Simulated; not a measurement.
# LaIn, PBE: a self-consistent calculation at fixed positions

Program: an electronic-structure code (development build), plane waves with its own PAW datasets. The cell is a known structure type with other elements put in, at an estimated volume. It was generated, and needn't be a real material.

## Input

Lengths are in Å, energies in eV and positions fractional. Keys for the starting density, mixing and convergence are left out.

```yaml
crystal:
  lattice:
    - [4.064958, 0.0, 0.0]
    - [0.0, 4.064958, 0.0]
    - [0.0, 0.0, 4.064958]
  atoms:
    - { symbol: La, position: [0.5, 0.5, 0.5] }
    - { symbol: In, position: [0.0, 0.0, 0.0] }
kpoints:
  mp_grid: { grid: [5, 5, 5], shift: [0.5, 0.5, 0.5] }
magnetization:
  spin_polarized: false
scf:
  occupations: { method: fermi_dirac }
  lower_state_search: "off"
hamiltonian:
  pseudopotentials: { kind: paw }
  xc: pbe
basis:
  ecutwfc: 420
```

## Result

- Free energy: -11848.9431 eV per cell, -5924.4716 eV per atom (its zero depends on the PAW datasets)
- Energy extrapolated to zero smearing: -11848.9146 eV per cell
- Valence electrons: 24
- k-points at the start of the run: 10
- Spin: not polarised

Electrons near each atom are the smooth valence density's integral over a sphere (radii in Å: La 1.40, In 1.40). The spheres may overlap, only waves up to 11 Å⁻¹ are summed, and the values aren't ionic charges.

| Atom | Electrons |
|---|---|
| La 1 | 8.15 |
| In 2 | 11.42 |

Long-wave Fourier components of the smooth valence density, as its integral over the cell times exp(-iG·r), in electrons:

| h k l | d, Å | Re | Im |
|---|---|---|---|
| 0 0 1 | 4.065 | 3.46 | 0.00 |
| 0 1 0 | 4.065 | 3.46 | 0.00 |
| 1 0 0 | 4.065 | 3.46 | 0.00 |
| 0 1 1 | 2.874 | 10.9 | 0.00 |
| 0 1 -1 | 2.874 | 10.9 | 0.00 |
| 1 0 1 | 2.874 | 10.9 | 0.00 |
| 1 0 -1 | 2.874 | 10.9 | 0.00 |
| 1 1 0 | 2.874 | 10.9 | 0.00 |
| 1 -1 0 | 2.874 | 10.9 | 0.00 |
| 1 1 1 | 2.347 | 3.34 | 0.00 |
| 1 1 -1 | 2.347 | 3.34 | 0.00 |
| 1 -1 1 | 2.347 | 3.34 | 0.00 |
| 1 -1 -1 | 2.347 | 3.34 | 0.00 |
| 0 0 2 | 2.033 | 6.42 | 0.00 |

This state isn't known to be the ground state.
